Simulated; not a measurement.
# Cd2Ag2Ca, a composed functional: a self-consistent calculation at fixed positions

Program: an electronic-structure code (development build), plane waves with its own PAW datasets. The cell is a known structure type with other elements put in, at an estimated volume. It was generated, and needn't be a real material.

## Input

Lengths are in Å, energies in eV and positions fractional. Keys for the starting density, mixing and convergence are left out.

```yaml
crystal:
  lattice:
    - [2.187395, 3.788678, 0.0]
    - [-2.187395, 3.788678, 0.0]
    - [0.0, 0.0, 7.148911]
  atoms:
    - { symbol: Cd, position: [0.3333, 0.3334, 0.6297] }
    - { symbol: Cd, position: [0.6667, 0.6666, 0.3703] }
    - { symbol: Ag, position: [0.3333, 0.3334, 0.2387] }
    - { symbol: Ag, position: [0.6667, 0.6666, 0.7613] }
    - { symbol: Ca, position: [0.0, 0.0, 0.0] }
kpoints:
  mp_grid: { grid: [3, 3, 2], shift: [0, 0, 0] }
magnetization:
  spin_polarized: false
scf:
  occupations: { method: fermi_dirac }
hamiltonian:
  pseudopotentials: { kind: paw }
  xc: { preset: r2scan0, exx: 0.371 }
basis:
  ecutwfc: 500
```

## Result

The hybrid ran on the mesh above. Its free energy and density were then corrected to a 5×5×3 mesh, by adding the change that an r2SCAN run showed between the two meshes.

- Free energy: -33562.9398 eV per cell, -6712.5880 eV per atom (its zero depends on the PAW datasets)
- Valence electrons: 88
- k-points at the start of the run: 8
- Spin: not polarised

Electrons near each atom are the smooth valence density's integral over a sphere (radii in Å: Cd 1.40, Ag 1.40, Ca 1.40). The spheres may overlap, only waves up to 11 Å⁻¹ are summed, and the values aren't ionic charges.

| Atom | Electrons |
|---|---|
| Cd 1 | 18.80 |
| Cd 2 | 18.80 |
| Ag 3 | 18.23 |
| Ag 4 | 18.23 |
| Ca 5 | 8.35 |

Long-wave Fourier components of the smooth valence density, as its integral over the cell times exp(-iG·r), in electrons:

| h k l | d, Å | Re | Im |
|---|---|---|---|
| 0 0 1 | 7.149 | -14.1 | 0.00 |
| 0 1 0 | 3.789 | -23.4 | 0.00 |
| 1 0 0 | 3.789 | -23.4 | 0.00 |
| 1 1 0 | 3.789 | -23.4 | 0.00 |
| 0 0 2 | 3.575 | -23.5 | 0.00 |
| 0 1 1 | 3.348 | 9.53 | 0.00 |
| 0 1 -1 | 3.348 | 20.2 | 0.00 |
| 1 0 1 | 3.348 | 9.53 | 0.00 |
| 1 0 -1 | 3.348 | 20.2 | 0.00 |
| 1 1 1 | 3.348 | 20.2 | 0.00 |
| 1 1 -1 | 3.348 | 9.53 | 0.00 |
| 0 1 2 | 2.600 | -6.80 | 0.00 |
| 0 1 -2 | 2.600 | 40.4 | 0.00 |
| 1 0 2 | 2.600 | -6.82 | 0.00 |

This state isn't known to be the ground state.
